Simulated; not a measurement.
# BaTiO3, a composed functional: a self-consistent calculation at fixed positions

Program: an electronic-structure code (development build), plane waves with its own PAW datasets. The cell matches entry 9014074 of the Crystallography Open Database, at 1.036 times its volume per atom.

## Input

Lengths are in Å, energies in eV and positions fractional. Keys for the starting density, mixing and convergence are left out.

```yaml
crystal:
  lattice:
    - [4.05157418, 0.0, 0.0]
    - [0.01024959, 4.05156406, 0.0]
    - [0.01024959, 0.01022936, 4.05154383]
  atoms:
    - { symbol: Ba, position: [0.0, 0.0, 0.0] }
    - { symbol: Ti, position: [0.487, 0.487, 0.487] }
    - { symbol: O, position: [0.5092, 0.5092, 0.0189] }
    - { symbol: O, position: [0.0189, 0.5092, 0.5092] }
    - { symbol: O, position: [0.5092, 0.0189, 0.5092] }
kpoints:
  mp_grid: { grid: [5, 5, 5], shift: [0.5, 0.5, 0.5] }
magnetization:
  spin_polarized: false
scf:
  occupations: { method: fermi_dirac, width: 0.0407 }
  lower_state_search: "off"
hamiltonian:
  pseudopotentials: { kind: paw }
  xc:
    exchange: { pbe: { weight: 1.0, kappa: 1.0, mu: 0.1748 } }
    correlation: lyp
basis:
  ecutwfc: 420
```

## Result

- Free energy: -10094.3287 eV per cell, -2018.8657 eV per atom (its zero depends on the PAW datasets)
- Energy extrapolated to zero smearing: -10094.3287 eV per cell
- Valence electrons: 40
- k-points at the start of the run: 19
- Spin: not polarised

Electrons near each atom are the smooth valence density's integral over a sphere (radii in Å: Ba 1.40, Ti 1.40, O 0.95). The spheres may overlap, only waves up to 11 Å⁻¹ are summed, and the values aren't ionic charges.

| Atom | Electrons |
|---|---|
| Ba 1 | 7.43 |
| Ti 2 | 11.73 |
| O 3 | 5.70 |
| O 4 | 5.70 |
| O 5 | 5.70 |

Long-wave Fourier components of the smooth valence density, as its integral over the cell times exp(-iG·r), in electrons:

| h k l | d, Å | Re | Im |
|---|---|---|---|
| 0 0 1 | 4.051 | -8.54 | -0.74 |
| 1 0 0 | 4.051 | -8.54 | -0.74 |
| 0 1 0 | 4.051 | -8.54 | -0.74 |
| 0 1 1 | 2.869 | 5.68 | 2.21 |
| 1 0 1 | 2.869 | 5.68 | 2.21 |
| 1 1 0 | 2.869 | 5.68 | 2.21 |
| 0 1 -1 | 2.861 | 5.65 | 0.00 |
| 1 0 -1 | 2.861 | 5.65 | 0.00 |
| 1 -1 0 | 2.861 | 5.65 | 0.00 |
| 1 1 1 | 2.345 | 7.09 | -4.04 |
| 1 -1 1 | 2.337 | 7.15 | -1.35 |
| 1 1 -1 | 2.337 | 7.15 | -1.35 |
| 1 -1 -1 | 2.337 | 7.15 | 1.35 |
| 0 0 2 | 2.026 | 15.0 | -0.68 |

This state isn't known to be the ground state.
